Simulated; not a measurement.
# Na4Cl4, HSE06: a self-consistent calculation at fixed positions

Program: an electronic-structure code (development build), plane waves with its own PAW datasets. The cell is strained, with displaced atoms. It was generated, and needn't be a real material.

## Input

Lengths are in Å, energies in eV and positions fractional. Keys for the starting density, mixing and convergence are left out.

```yaml
crystal:
  lattice:
    - [-2.889037, 5.757411, 2.686602]
    - [2.985832, -2.978929, 5.670445]
    - [2.912215, 2.893298, -0.006007]
  atoms:
    - { symbol: Na, position: [0.993458, 0.052075, 0.065089] }
    - { symbol: Na, position: [0.014168, 0.501548, 0.53405] }
    - { symbol: Na, position: [0.510438, 0.745846, 0.714205] }
    - { symbol: Na, position: [0.466218, 0.268301, 0.346267] }
    - { symbol: Cl, position: [0.241078, 0.399632, 0.858453] }
    - { symbol: Cl, position: [0.268863, 0.867039, 0.417356] }
    - { symbol: Cl, position: [0.75598, 0.152536, 0.604522] }
    - { symbol: Cl, position: [0.750424, 0.637885, 0.131389] }
kpoints:
  mp_grid: { grid: [2, 2, 3], shift: [0, 0, 0] }
magnetization:
  spin_polarized: false
scf:
  occupations: { method: fermi_dirac, width: 0.0302 }
hamiltonian:
  pseudopotentials: { kind: paw }
  xc: hse06
basis:
  ecutwfc: 420
```

## Result

The hybrid ran on the mesh above. Its free energy and density were then corrected to a 3×3×5 mesh, by adding the change that a PBE run showed between the two meshes.

- Free energy: -10281.4750 eV per cell, -1285.1844 eV per atom (its zero depends on the PAW datasets)
- Valence electrons: 64
- k-points at the start of the run: 8
- Spin: not polarised

Electrons near each atom are the smooth valence density's integral over a sphere (radii in Å: Na 1.40, Cl 1.28). The spheres may overlap, only waves up to 11 Å⁻¹ are summed, and the values aren't ionic charges.

| Atom | Electrons |
|---|---|
| Na 1 | 8.24 |
| Na 2 | 8.29 |
| Na 3 | 8.27 |
| Na 4 | 8.24 |
| Cl 5 | 6.30 |
| Cl 6 | 6.25 |
| Cl 7 | 6.27 |
| Cl 8 | 6.25 |

Long-wave Fourier components of the smooth valence density, as its integral over the cell times exp(-iG·r), in electrons:

| h k l | d, Å | Re | Im |
|---|---|---|---|
| 0 1 0 | 6.888 | -2.91 | -1.83 |
| 1 0 0 | 6.516 | 0.02 | -1.48 |
| 1 -1 0 | 5.371 | 0.89 | 5.08 |
| 1 1 0 | 4.280 | -0.76 | -1.89 |
| 0 0 1 | 3.923 | -7.97 | 0.52 |
| 1 0 1 | 3.908 | 6.32 | 0.28 |
| 0 1 1 | 3.512 | -0.46 | -3.34 |
| 1 -1 1 | 3.501 | 1.82 | -1.78 |
| 0 2 0 | 3.444 | -2.54 | -3.06 |
| 1 -2 0 | 3.372 | 9.39 | 3.63 |
| 0 1 -1 | 3.315 | 10.8 | 5.04 |
| 1 1 1 | 3.305 | 8.71 | -6.52 |
| 2 0 0 | 3.258 | 10.9 | 2.11 |
| 2 -1 0 | 3.238 | -3.50 | 4.47 |

This state isn't known to be the ground state.
